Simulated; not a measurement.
# Sn4Nd4In2, PBE: a self-consistent calculation at fixed positions

Program: an electronic-structure code (development build), plane waves with its own PAW datasets. The cell is a known structure type with other elements put in, then strained and with its atoms displaced. It was generated, and needn't be a real material.

## Input

Lengths are in Å, energies in eV and positions fractional. Keys for the starting density, mixing and convergence are left out.

```yaml
crystal:
  lattice:
    - [7.775658, -0.118604, -0.054965]
    - [-0.118604, 7.610307, -0.01674]
    - [-0.031713, -0.009658, 4.501205]
  atoms:
    - { symbol: Sn, position: [0.387227, 0.885594, 0.994154] }
    - { symbol: Sn, position: [0.117041, 0.38863, 0.009777] }
    - { symbol: Sn, position: [0.633139, 0.126647, 0.998583] }
    - { symbol: Sn, position: [0.875245, 0.610832, 0.005177] }
    - { symbol: Nd, position: [0.186616, 0.680961, 0.509334] }
    - { symbol: Nd, position: [0.32526, 0.189544, 0.523255] }
    - { symbol: Nd, position: [0.824966, 0.324502, 0.500181] }
    - { symbol: Nd, position: [0.67619, 0.815737, 0.495437] }
    - { symbol: In, position: [0.993888, 0.996296, 0.022904] }
    - { symbol: In, position: [0.508427, 0.508759, 0.987906] }
kpoints:
  mp_grid: { grid: [3, 3, 4], shift: [0.5, 0.5, 0.5] }
magnetization:
  spin_polarized: false
scf:
  occupations: { method: gaussian, width: 0.045 }
  lower_state_search: "off"
hamiltonian:
  pseudopotentials: { kind: paw }
  xc: pbe
basis:
  ecutwfc: 420
```

## Result

- Free energy: -64613.6475 eV per cell, -6461.3647 eV per atom (its zero depends on the PAW datasets)
- Energy extrapolated to zero smearing: -64613.5824 eV per cell
- Valence electrons: 138
- k-points at the start of the run: 18
- Spin: not polarised

Electrons near each atom are the smooth valence density's integral over a sphere (radii in Å: Sn 1.40, Nd 1.40, In 1.40). The spheres may overlap, only waves up to 11 Å⁻¹ are summed, and the values aren't ionic charges.

| Atom | Electrons |
|---|---|
| Sn 1 | 12.50 |
| Sn 2 | 12.51 |
| Sn 3 | 12.51 |
| Sn 4 | 12.53 |
| Nd 5 | 11.55 |
| Nd 6 | 11.53 |
| Nd 7 | 11.59 |
| Nd 8 | 11.55 |
| In 9 | 11.42 |
| In 10 | 11.47 |

Long-wave Fourier components of the smooth valence density, as its integral over the cell times exp(-iG·r), in electrons:

| h k l | d, Å | Re | Im |
|---|---|---|---|
| 1 0 0 | 7.772 | -0.48 | 2.38 |
| 0 1 0 | 7.608 | -2.22 | 0.20 |
| 1 -1 0 | 5.523 | -12.0 | 1.33 |
| 1 1 0 | 5.355 | -10.5 | -1.29 |
| 0 0 1 | 4.501 | 24.2 | 0.53 |
| 1 0 -1 | 3.919 | -1.23 | 5.54 |
| 2 0 0 | 3.886 | -1.38 | 0.61 |
| 0 1 -1 | 3.882 | -0.51 | 0.86 |
| 1 0 1 | 3.871 | 2.42 | -1.08 |
| 0 1 1 | 3.866 | 0.64 | -0.76 |
| 0 2 0 | 3.804 | 0.34 | 0.13 |
| 2 -1 0 | 3.505 | 2.83 | 0.48 |
| 1 -1 -1 | 3.500 | 0.68 | 0.81 |
| 1 -1 1 | 3.478 | 3.24 | -0.69 |

This state isn't known to be the ground state.
